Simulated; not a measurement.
# Fe2SrKS4, a composed functional: a self-consistent calculation at fixed positions

Program: an electronic-structure code (development build), plane waves with its own PAW datasets. The cell is a crystal's, with a point defect. It was generated, and needn't be a real material.

## Input

Lengths are in Å, energies in eV and positions fractional. Keys for the starting density, mixing and convergence are left out.

```yaml
crystal:
  lattice:
    - [3.459806, 5.538998, -0.017632]
    - [3.479838, -5.551521, -0.012887]
    - [2.107087, -0.001683, -4.88152]
  atoms:
    - { symbol: Fe, position: [0.006458, 0.992322, 0.765158] }
    - { symbol: Fe, position: [0.978484, 0.977352, 0.262319] }
    - { symbol: Sr, position: [0.340433, 0.641689, 0.764927] }
    - { symbol: K, position: [0.62261, 0.360953, 0.232297] }
    - { symbol: S, position: [0.282614, 0.041476, 0.897832] }
    - { symbol: S, position: [0.916471, 0.692788, 0.608241] }
    - { symbol: S, position: [0.735227, 0.944126, 0.128849] }
    - { symbol: S, position: [0.090088, 0.31219, 0.377785] }
kpoints:
  mp_grid: { grid: [3, 3, 4], shift: [0.5, 0.5, 0.0] }
magnetization:
  spin_polarized: false
scf:
  occupations: { method: fermi_dirac, width: 0.0101 }
  lower_state_search: "off"
hamiltonian:
  pseudopotentials: { kind: paw }
  xc:
    exchange: { pbe: { weight: 1.0, kappa: 0.531, mu: 0.189 } }
    correlation: pbe
basis:
  ecutwfc: 420
```

## Result

- Free energy: -17560.1061 eV per cell, -2195.0133 eV per atom (its zero depends on the PAW datasets)
- Energy extrapolated to zero smearing: -17560.1048 eV per cell
- Valence electrons: 75
- k-points at the start of the run: 19
- Spin: not polarised

Electrons near each atom are the smooth valence density's integral over a sphere (radii in Å: Fe 1.40, Sr 1.40, K 1.40, S 1.32). The spheres may overlap, only waves up to 11 Å⁻¹ are summed, and the values aren't ionic charges.

| Atom | Electrons |
|---|---|
| Fe 1 | 16.39 |
| Fe 2 | 16.80 |
| Sr 3 | 7.94 |
| K 4 | 7.84 |
| S 5 | 5.59 |
| S 6 | 5.46 |
| S 7 | 6.00 |
| S 8 | 5.32 |

Long-wave Fourier components of the smooth valence density, as its integral over the cell times exp(-iG·r), in electrons:

| h k l | d, Å | Re | Im |
|---|---|---|---|
| 1 -1 0 | 5.545 | 28.8 | -1.76 |
| 0 1 0 | 5.526 | 24.6 | 3.37 |
| 1 0 0 | 5.508 | 26.0 | -0.01 |
| 0 0 1 | 4.872 | 1.62 | -0.81 |
| 0 1 1 | 4.514 | -4.63 | -0.25 |
| 1 0 1 | 4.508 | 8.05 | 0.20 |
| 1 -1 1 | 3.662 | -1.05 | -2.59 |
| 1 -1 -1 | 3.659 | 0.88 | 1.48 |
| 1 1 1 | 3.345 | 7.50 | -0.16 |
| 1 -2 0 | 3.201 | 29.1 | -2.45 |
| 2 -1 0 | 3.191 | 30.1 | 3.20 |
| 1 1 0 | 3.180 | 26.2 | 4.68 |
| 0 1 -1 | 3.151 | 14.3 | -0.49 |
| 1 0 -1 | 3.147 | -16.3 | -1.40 |

This state isn't known to be the ground state.
